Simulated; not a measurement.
# Tb4Pd4Mo2, PBE: a self-consistent calculation at fixed positions

Program: an electronic-structure code (development build), plane waves with its own PAW datasets. The cell is a known structure type with other elements put in, then strained and with its atoms displaced. It was generated, and needn't be a real material.

## Input

Lengths are in Å, energies in eV and positions fractional. Keys for the starting density, mixing and convergence are left out.

```yaml
crystal:
  lattice:
    - [7.705077, 0.021405, -0.040112]
    - [0.021405, 7.519481, 0.020536]
    - [-0.019089, 0.009773, 3.427211]
  atoms:
    - { symbol: Tb, position: [0.179546, 0.66866, 0.490477] }
    - { symbol: Tb, position: [0.330599, 0.158245, 0.485356] }
    - { symbol: Tb, position: [0.834548, 0.318234, 0.492025] }
    - { symbol: Tb, position: [0.680129, 0.828633, 0.504029] }
    - { symbol: Pd, position: [0.368467, 0.858991, 0.013696] }
    - { symbol: Pd, position: [0.10106, 0.379865, 0.009562] }
    - { symbol: Pd, position: [0.592707, 0.116106, 0.994883] }
    - { symbol: Pd, position: [0.887464, 0.62528, 0.986307] }
    - { symbol: Mo, position: [0.013732, 0.992599, 0.038746] }
    - { symbol: Mo, position: [0.488754, 0.491728, 0.033968] }
kpoints:
  mp_grid: { grid: [3, 3, 5], shift: [0.5, 0.5, 0.0] }
magnetization:
  spin_polarized: false
scf:
  occupations: { method: fermi_dirac }
  lower_state_search: "off"
hamiltonian:
  pseudopotentials: { kind: paw }
  xc: pbe
basis:
  ecutwfc: 420
```

## Result

- Free energy: -77558.6314 eV per cell, -7755.8631 eV per atom (its zero depends on the PAW datasets)
- Energy extrapolated to zero smearing: -77557.0594 eV per cell
- Valence electrons: 176
- k-points at the start of the run: 23
- Spin: not polarised

Electrons near each atom are the smooth valence density's integral over a sphere (radii in Å: Tb 1.40, Pd 1.40, Mo 1.40). The spheres may overlap, only waves up to 11 Å⁻¹ are summed, and the values aren't ionic charges.

| Atom | Electrons |
|---|---|
| Tb 1 | 17.14 |
| Tb 2 | 17.10 |
| Tb 3 | 17.03 |
| Tb 4 | 17.02 |
| Pd 5 | 17.57 |
| Pd 6 | 17.56 |
| Pd 7 | 17.53 |
| Pd 8 | 17.53 |
| Mo 9 | 12.34 |
| Mo 10 | 12.30 |

Long-wave Fourier components of the smooth valence density, as its integral over the cell times exp(-iG·r), in electrons:

| h k l | d, Å | Re | Im |
|---|---|---|---|
| 1 0 0 | 7.705 | 1.31 | -4.35 |
| 0 1 0 | 7.519 | 1.04 | 2.21 |
| 1 1 0 | 5.397 | -23.4 | -0.32 |
| 1 -1 0 | 5.366 | -26.9 | -1.44 |
| 2 0 0 | 3.852 | -2.04 | 3.67 |
| 0 2 0 | 3.760 | -10.6 | -0.78 |
| 2 1 0 | 3.437 | -0.49 | -10.4 |
| 0 0 1 | 3.427 | 17.1 | -6.57 |
| 2 -1 0 | 3.421 | -3.76 | 6.35 |
| 1 2 0 | 3.386 | -6.25 | 1.74 |
| 1 -2 0 | 3.371 | 5.33 | -6.10 |
| 1 0 -1 | 3.144 | 4.02 | -2.83 |
| 0 1 1 | 3.125 | -3.34 | 0.73 |
| 1 0 1 | 3.119 | -3.48 | -2.52 |

This state isn't known to be the ground state.
